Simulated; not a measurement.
# BaCoO6C2, PBE: a self-consistent calculation at fixed positions

Program: an electronic-structure code (development build), plane waves with its own PAW datasets. The cell is a known structure type with other elements put in, at an estimated volume. It was generated, and needn't be a real material.

## Input

Lengths are in Å, energies in eV and positions fractional. Keys for the starting density, mixing and convergence are left out.

```yaml
crystal:
  lattice:
    - [4.920388, 0.0, 0.0]
    - [-2.460194, 1.420394, 5.474061]
    - [2.460194, -4.261181, 0.0]
  atoms:
    - { symbol: Ba, position: [0.5, 0.5, 0.5] }
    - { symbol: Co, position: [0.0, 0.0, 0.0], spin: 3.0 }
    - { symbol: O, position: [0.11133, 0.77304, 0.55038] }
    - { symbol: O, position: [0.55038, 0.77304, 0.11133] }
    - { symbol: O, position: [0.11133, 0.77304, 0.11133] }
    - { symbol: O, position: [0.44962, 0.22696, 0.88867] }
    - { symbol: O, position: [0.88867, 0.22696, 0.44962] }
    - { symbol: O, position: [0.88867, 0.22696, 0.88867] }
    - { symbol: C, position: [0.26074, 0.78222, 0.26074] }
    - { symbol: C, position: [0.73926, 0.21778, 0.73926] }
kpoints:
  mp_grid: { grid: [5, 4, 5], shift: [0.0, 0.5, 0.0] }
magnetization:
  spin_polarized: true
scf:
  occupations: { method: fermi_dirac }
hamiltonian:
  pseudopotentials: { kind: paw }
  xc: pbe
basis:
  ecutwfc: 420
```

## Result

- Free energy: -14983.2746 eV per cell, -1498.3275 eV per atom (its zero depends on the PAW datasets)
- Energy extrapolated to zero smearing: -14983.2413 eV per cell
- Valence electrons: 71
- k-points at the start of the run: 50 (the crystal's symmetry wasn't imposed)
- Spin: collinear
- Total spin moment of the cell: about 3.0 μB

Electrons near each atom are the smooth valence density's integral over a sphere (radii in Å: Ba 1.40, Co 1.39, O 0.95, C 1.06). The spheres may overlap, only waves up to 11 Å⁻¹ are summed, and the values aren't ionic charges. The spin moments are the program's own, from other spheres that don't overlap.

| Atom | Electrons | Spin moment, μB |
|---|---|---|
| Ba 1 | 7.33 | 0.00 |
| Co 2 | 16.77 | 2.48 |
| O 3 | 6.06 | 0.03 |
| O 4 | 6.06 | 0.04 |
| O 5 | 6.06 | 0.04 |
| O 6 | 6.06 | 0.04 |
| O 7 | 6.06 | 0.03 |
| O 8 | 6.06 | 0.04 |
| C 9 | 6.46 | 0.01 |
| C 10 | 6.46 | 0.01 |

Long-wave Fourier components of the smooth valence density, as its integral over the cell times exp(-iG·r), in electrons:

| h k l | d, Å | Re | Im |
|---|---|---|---|
| 0 1 0 | 5.474 | 14.3 | 0.00 |
| 1 -1 1 | 4.125 | 14.4 | 0.00 |
| 1 0 0 | 4.125 | 14.4 | 0.00 |
| 0 0 1 | 4.125 | 14.4 | 0.00 |
| 0 1 -1 | 3.782 | 4.80 | 0.00 |
| 1 0 1 | 3.782 | 4.78 | 0.00 |
| 1 -1 0 | 3.782 | 4.78 | 0.00 |
| 1 1 0 | 2.957 | 28.9 | 0.00 |
| 1 -2 1 | 2.957 | 28.9 | 0.00 |
| 0 1 1 | 2.957 | 28.9 | 0.00 |
| 0 2 0 | 2.737 | -13.0 | 0.00 |
| 0 2 -1 | 2.601 | 1.14 | 0.00 |
| 1 1 1 | 2.601 | 1.07 | 0.00 |
| 1 -2 0 | 2.601 | 1.07 | 0.00 |

This state isn't known to be the ground state.
